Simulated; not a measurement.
# Fe4S4, r2SCAN: a self-consistent calculation at fixed positions

Program: an electronic-structure code (development build), plane waves with its own PAW datasets. The cell is a known structure type with other elements put in, at an estimated volume. It was generated, and needn't be a real material.

## Input

Lengths are in Å, energies in eV and positions fractional. Keys for the starting density, mixing and convergence are left out.

```yaml
crystal:
  lattice:
    - [1.703598, 2.950717, 0.0]
    - [-1.703598, 2.950717, 0.0]
    - [0.0, 0.0, 14.73125]
  atoms:
    - { symbol: Fe, position: [0.33333, 0.33334, 0.17], spin: 4.0 }
    - { symbol: Fe, position: [0.66666, 0.66667, 0.67], spin: -4.0 }
    - { symbol: Fe, position: [0.33333, 0.33334, 0.33], spin: 4.0 }
    - { symbol: Fe, position: [0.66667, 0.66667, 0.83], spin: -4.0 }
    - { symbol: S, position: [0.33333, 0.33334, 0.6], spin: 0.0 }
    - { symbol: S, position: [0.66666, 0.66667, 0.1], spin: 0.0 }
    - { symbol: S, position: [0.33333, 0.33334, 0.9], spin: 0.0 }
    - { symbol: S, position: [0.66667, 0.66667, 0.4], spin: 0.0 }
kpoints:
  mp_grid: { grid: [6, 6, 2], shift: [0.0, 0.0, 0.0] }
magnetization:
  spin_polarized: true
scf:
  occupations: { method: fermi_dirac }
hamiltonian:
  pseudopotentials: { kind: paw }
  xc: r2scan
basis:
  ecutwfc: 500
```

## Result

- Free energy: -21566.9307 eV per cell, -2695.8663 eV per atom (its zero depends on the PAW datasets)
- Energy extrapolated to zero smearing: -21566.8333 eV per cell
- Valence electrons: 88
- k-points at the start of the run: 14
- Spin: collinear
- Total spin moment of the cell: about 0.0 μB

Electrons near each atom are the smooth valence density's integral over a sphere (radii in Å: Fe 1.40, S 1.32). The spheres may overlap, only waves up to 11 Å⁻¹ are summed, and the values aren't ionic charges. The spin moments are the program's own, from other spheres that don't overlap.

| Atom | Electrons | Spin moment, μB |
|---|---|---|
| Fe 1 | 15.72 | 3.05 |
| Fe 2 | 15.72 | -3.05 |
| Fe 3 | 15.72 | 3.05 |
| Fe 4 | 15.72 | -3.05 |
| S 5 | 5.52 | -0.09 |
| S 6 | 5.52 | 0.09 |
| S 7 | 5.52 | -0.09 |
| S 8 | 5.52 | 0.09 |

Long-wave Fourier components of the smooth valence density, as its integral over the cell times exp(-iG·r), in electrons:

| h k l | d, Å | Re | Im |
|---|---|---|---|
| 0 0 2 | 7.366 | -25.5 | 0.00 |
| 0 0 4 | 3.683 | -32.4 | 0.00 |
| 0 1 0 | 2.951 | -27.6 | 0.00 |
| 1 0 0 | 2.951 | -27.6 | 0.00 |
| 1 1 0 | 2.951 | -27.6 | 0.00 |
| 0 1 1 | 2.893 | -28.7 | 0.00 |
| 0 1 -1 | 2.893 | 28.7 | 0.00 |
| 1 0 1 | 2.893 | -28.7 | 0.00 |
| 1 0 -1 | 2.893 | 28.7 | 0.00 |
| 1 1 1 | 2.893 | 28.7 | 0.00 |
| 1 1 -1 | 2.893 | -28.7 | 0.00 |
| 0 1 2 | 2.739 | 10.3 | 0.00 |
| 0 1 -2 | 2.739 | 10.3 | 0.00 |
| 1 0 2 | 2.739 | 10.3 | 0.00 |

This state isn't known to be the ground state.
